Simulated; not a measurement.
# Ni2O4H2, r2SCAN: a self-consistent calculation at fixed positions

Program: an electronic-structure code (development build), plane waves with its own PAW datasets. The cell is a known structure type with other elements put in, at an estimated volume. It was generated, and needn't be a real material.

## Input

Lengths are in Å, energies in eV and positions fractional. Keys for the starting density, mixing and convergence are left out.

```yaml
crystal:
  lattice:
    - [1.46849405, 2.54350956, 0.0]
    - [-1.46849305, 0.84784018, 4.42105588]
    - [2.9369871, -1.69566938, 4.42105588]
  atoms:
    - { symbol: Ni, position: [0.0, 0.0, 0.0] }
    - { symbol: Ni, position: [0.5, 0.5, 0.5] }
    - { symbol: O, position: [0.0, 0.2, 0.6] }
    - { symbol: O, position: [0.5, 0.7, 0.1] }
    - { symbol: O, position: [0.0, 0.8182, 0.4091] }
    - { symbol: O, position: [0.5, 0.3182, 0.9091] }
    - { symbol: H, position: [0.0, 0.9736, 0.4868] }
    - { symbol: H, position: [0.5, 0.4736, 0.9868] }
kpoints:
  mp_grid: { grid: [6, 5, 4], shift: [0.5, 0.5, 0.0] }
magnetization:
  spin_polarized: true
scf:
  occupations: { method: fermi_dirac }
hamiltonian:
  pseudopotentials: { kind: paw }
  xc: r2scan
basis:
  ecutwfc: 500
```

## Result

- Free energy: -13994.6948 eV per cell, -1749.3368 eV per atom (its zero depends on the PAW datasets)
- Energy extrapolated to zero smearing: -13994.6494 eV per cell
- Valence electrons: 62
- k-points at the start of the run: 33
- Spin: collinear
- Total spin moment of the cell: about 2.0 μB

Electrons near each atom are the smooth valence density's integral over a sphere (radii in Å: Ni 1.38, O 0.95, H 0.66). The spheres may overlap, only waves up to 11 Å⁻¹ are summed, and the values aren't ionic charges. The spin moments are the program's own, from other spheres that don't overlap.

| Atom | Electrons | Spin moment, μB |
|---|---|---|
| Ni 1 | 18.43 | 0.96 |
| Ni 2 | 18.43 | 0.96 |
| O 3 | 5.70 | -0.02 |
| O 4 | 5.70 | -0.02 |
| O 5 | 5.86 | 0.02 |
| O 6 | 5.86 | 0.02 |
| H 7 | 0.93 | 0.00 |
| H 8 | 0.93 | 0.00 |

Long-wave Fourier components of the smooth valence density, as its integral over the cell times exp(-iG·r), in electrons:

| h k l | d, Å | Re | Im |
|---|---|---|---|
| 0 1 1 | 4.421 | 34.2 | -0.75 |
| 1 0 1 | 2.498 | 10.7 | 0.31 |
| 1 0 -1 | 2.498 | 10.7 | -0.31 |
| 0 1 -1 | 2.498 | 10.7 | 0.30 |
| 1 1 0 | 2.375 | 29.8 | -0.16 |
| 1 -1 0 | 2.375 | 29.8 | 0.16 |
| 0 0 2 | 2.375 | 29.8 | -0.16 |
| 0 2 2 | 2.211 | 11.0 | 2.39 |
| 1 1 2 | 2.018 | 12.7 | 1.33 |
| 1 -1 -2 | 2.018 | 12.7 | -1.33 |
| 0 2 0 | 2.018 | 12.7 | 1.33 |
| 1 2 1 | 1.836 | 29.3 | -1.76 |
| 1 -2 -1 | 1.836 | 29.3 | 1.76 |
| 0 1 3 | 1.836 | 29.3 | -1.76 |

This state isn't known to be the ground state.
